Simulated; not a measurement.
# BaS, r2SCAN: a self-consistent calculation at fixed positions

Program: an electronic-structure code (development build), plane waves with its own PAW datasets. The cell is a known structure type with other elements put in, then strained and with its atoms displaced. It was generated, and needn't be a real material.

## Input

Lengths are in Å, energies in eV and positions fractional. Keys for the starting density, mixing and convergence are left out.

```yaml
crystal:
  lattice:
    - [-0.031382, 3.32634, 3.295228]
    - [3.262143, 0.002329, 3.261516]
    - [3.276668, 3.307153, -0.012196]
  atoms:
    - { symbol: Ba, position: [0.956413, 0.041864, 0.97859] }
    - { symbol: S, position: [0.498585, 0.507884, 0.470133] }
kpoints:
  mp_grid: { grid: [5, 5, 5], shift: [0.5, 0.5, 0.0] }
magnetization:
  spin_polarized: false
scf:
  occupations: { method: fermi_dirac }
  lower_state_search: "off"
hamiltonian:
  pseudopotentials: { kind: paw }
  xc: r2scan
basis:
  ecutwfc: 500
```

## Result

- Free energy: -6875.0566 eV per cell, -3437.5283 eV per atom (its zero depends on the PAW datasets)
- Energy extrapolated to zero smearing: -6875.0566 eV per cell
- Valence electrons: 16
- k-points at the start of the run: 63
- Spin: not polarised

Electrons near each atom are the smooth valence density's integral over a sphere (radii in Å: Ba 1.40, S 1.32). The spheres may overlap, only waves up to 11 Å⁻¹ are summed, and the values aren't ionic charges.

| Atom | Electrons |
|---|---|
| Ba 1 | 7.32 |
| S 2 | 5.30 |

Long-wave Fourier components of the smooth valence density, as its integral over the cell times exp(-iG·r), in electrons:

| h k l | d, Å | Re | Im |
|---|---|---|---|
| 1 0 0 | 3.837 | 0.90 | 1.31 |
| 0 0 1 | 3.808 | 1.10 | -0.06 |
| 1 1 1 | 3.788 | 1.06 | 0.15 |
| 0 1 0 | 3.785 | 0.91 | -1.08 |
| 1 0 1 | 3.316 | 6.87 | 2.22 |
| 0 1 1 | 3.285 | 7.09 | -0.06 |
| 1 1 0 | 3.284 | 7.15 | -0.09 |
| 2 1 1 | 2.341 | 3.10 | 0.97 |
| 1 -1 0 | 2.339 | 3.00 | 1.03 |
| 1 0 -1 | 2.339 | 3.22 | 0.00 |
| 1 1 2 | 2.328 | 3.06 | 0.96 |
| 0 1 -1 | 2.326 | 3.02 | -1.03 |
| 1 2 1 | 2.307 | 3.09 | -0.07 |
| 2 0 1 | 2.005 | 0.08 | 0.49 |

This state isn't known to be the ground state.
